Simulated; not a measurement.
# Rh4Si4Nb4, LDA: a self-consistent calculation at fixed positions

Program: an electronic-structure code (development build), plane waves with its own PAW datasets. The cell is a slab in vacuum. It was generated, and needn't be a real material.

## Input

Lengths are in Å, energies in eV and positions fractional. Keys for the starting density, mixing and convergence are left out.

```yaml
crystal:
  lattice:
    - [7.437226, 0.0, 0.0]
    - [0.027734, 6.531068, 0.0]
    - [0.0, 0.0, 19.18066489]
  atoms:
    - { symbol: Rh, position: [0.584026, 0.132767, 0.55327927] }
    - { symbol: Rh, position: [0.089737, 0.370299, 0.45498005] }
    - { symbol: Rh, position: [0.92883, 0.657268, 0.54803479] }
    - { symbol: Rh, position: [0.47949, 0.864795, 0.4650962] }
    - { symbol: Si, position: [0.656812, 0.774316, 0.54247796] }
    - { symbol: Si, position: [0.147999, 0.709447, 0.45335352] }
    - { symbol: Si, position: [0.861862, 0.244787, 0.55308279] }
    - { symbol: Si, position: [0.358912, 0.2572, 0.45313401] }
    - { symbol: Nb, position: [0.148037, 0.987637, 0.55684539] }
    - { symbol: Nb, position: [0.682686, 0.463009, 0.44315461] }
    - { symbol: Nb, position: [0.340112, 0.521776, 0.55619118] }
    - { symbol: Nb, position: [0.806878, 0.970192, 0.46587132] }
kpoints:
  mp_grid: { grid: [3, 3, 1], shift: [0.5, 0.0, 0.0] }
magnetization:
  spin_polarized: false
scf:
  occupations: { method: fermi_dirac, width: 0.1011 }
  lower_state_search: "off"
hamiltonian:
  pseudopotentials: { kind: paw }
  xc: lda
efield:
  axis: 3
  dipole_correction: true
  amplitude: -0.292
basis:
  ecutwfc: 420
```

## Result

- Free energy: -45307.5834 eV per cell, -3775.6320 eV per atom (its zero depends on the PAW datasets)
- Energy extrapolated to zero smearing: -45307.2864 eV per cell
- Valence electrons: 136
- k-points at the start of the run: 5
- Spin: not polarised

Electrons near each atom are the smooth valence density's integral over a sphere (radii in Å: Rh 1.40, Si 1.40, Nb 1.40). The spheres may overlap, only waves up to 11 Å⁻¹ are summed, and the values aren't ionic charges.

| Atom | Electrons |
|---|---|
| Rh 1 | 16.50 |
| Rh 2 | 16.48 |
| Rh 3 | 16.46 |
| Rh 4 | 16.56 |
| Si 5 | 4.64 |
| Si 6 | 3.50 |
| Si 7 | 3.65 |
| Si 8 | 3.64 |
| Nb 9 | 11.09 |
| Nb 10 | 11.02 |
| Nb 11 | 11.08 |
| Nb 12 | 11.57 |

Long-wave Fourier components of the smooth valence density, as its integral over the cell times exp(-iG·r), in electrons:

| h k l | d, Å | Re | Im |
|---|---|---|---|
| 0 0 1 | 19.181 | -128 | 4.03 |
| 0 0 2 | 9.590 | 104 | -6.69 |
| 1 0 0 | 7.437 | -1.43 | 6.70 |
| 1 0 1 | 6.934 | 3.16 | -5.76 |
| 1 0 -1 | 6.934 | -0.38 | -7.26 |
| 0 1 0 | 6.531 | 1.40 | 3.57 |
| 0 0 3 | 6.394 | -72.4 | 7.21 |
| 0 1 1 | 6.183 | -3.55 | -0.30 |
| 0 1 -1 | 6.183 | 0.03 | -7.23 |
| 1 0 2 | 5.877 | -4.37 | 4.56 |
| 1 0 -2 | 5.877 | 1.84 | 7.34 |
| 0 1 2 | 5.398 | 5.96 | -1.70 |
| 0 1 -2 | 5.398 | -0.52 | 10.3 |
| 1 1 0 | 4.918 | -16.9 | 9.03 |

This state isn't known to be the ground state.
